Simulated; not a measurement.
# S2CrK, revPBE: a self-consistent calculation at fixed positions

Program: an electronic-structure code (development build), plane waves with its own PAW datasets. The cell is a known structure type with other elements put in, then strained and with its atoms displaced. It was generated, and needn't be a real material.

## Input

Lengths are in Å, energies in eV and positions fractional. Keys for the starting density, mixing and convergence are left out.

```yaml
crystal:
  lattice:
    - [-0.014457, 3.626883, 0.042647]
    - [3.157746, -1.825963, -0.006979]
    - [-1.088099, 1.734674, -7.139413]
  atoms:
    - { symbol: S, position: [0.827544, 0.697687, 0.150257] }
    - { symbol: S, position: [0.23349, 0.302972, 0.841809] }
    - { symbol: Cr, position: [0.554383, 0.987474, 0.949993] }
    - { symbol: K, position: [0.01136, 0.571408, 0.51798] }
kpoints:
  mp_grid: { grid: [6, 6, 3], shift: [0.0, 0.5, 0.5] }
magnetization:
  spin_polarized: false
scf:
  occupations: { method: gaussian, width: 0.0115 }
  lower_state_search: "off"
hamiltonian:
  pseudopotentials: { kind: paw }
  xc: revpbe
basis:
  ecutwfc: 420
```

## Result

- Free energy: -6732.6534 eV per cell, -1683.1634 eV per atom (its zero depends on the PAW datasets)
- Energy extrapolated to zero smearing: -6732.6530 eV per cell
- Valence electrons: 35
- k-points at the start of the run: 54
- Spin: not polarised

Electrons near each atom are the smooth valence density's integral over a sphere (radii in Å: S 1.32, Cr 1.40, K 1.40). The spheres may overlap, only waves up to 11 Å⁻¹ are summed, and the values aren't ionic charges.

| Atom | Electrons |
|---|---|
| S 1 | 5.29 |
| S 2 | 5.67 |
| Cr 3 | 13.73 |
| K 4 | 7.88 |

Long-wave Fourier components of the smooth valence density, as its integral over the cell times exp(-iG·r), in electrons:

| h k l | d, Å | Re | Im |
|---|---|---|---|
| 0 0 1 | 7.154 | 10.4 | 4.97 |
| 0 0 2 | 3.577 | 11.3 | 4.64 |
| 1 -1 1 | 3.113 | -4.68 | 2.42 |
| 0 1 0 | 3.113 | 3.04 | 3.05 |
| 1 0 0 | 3.110 | -2.21 | 2.55 |
| 1 -1 0 | 3.039 | -9.07 | 1.20 |
| 0 1 -1 | 3.030 | 8.80 | -3.79 |
| 1 0 1 | 2.987 | -9.36 | 0.32 |
| 1 0 -1 | 2.734 | -14.3 | 5.74 |
| 0 1 1 | 2.706 | 14.5 | 0.93 |
| 1 -1 2 | 2.700 | -16.6 | -1.97 |
| 1 -1 -1 | 2.561 | 1.11 | 6.88 |
| 0 1 -2 | 2.551 | 0.06 | -3.25 |
| 1 0 2 | 2.501 | -1.07 | -3.92 |

This state isn't known to be the ground state.
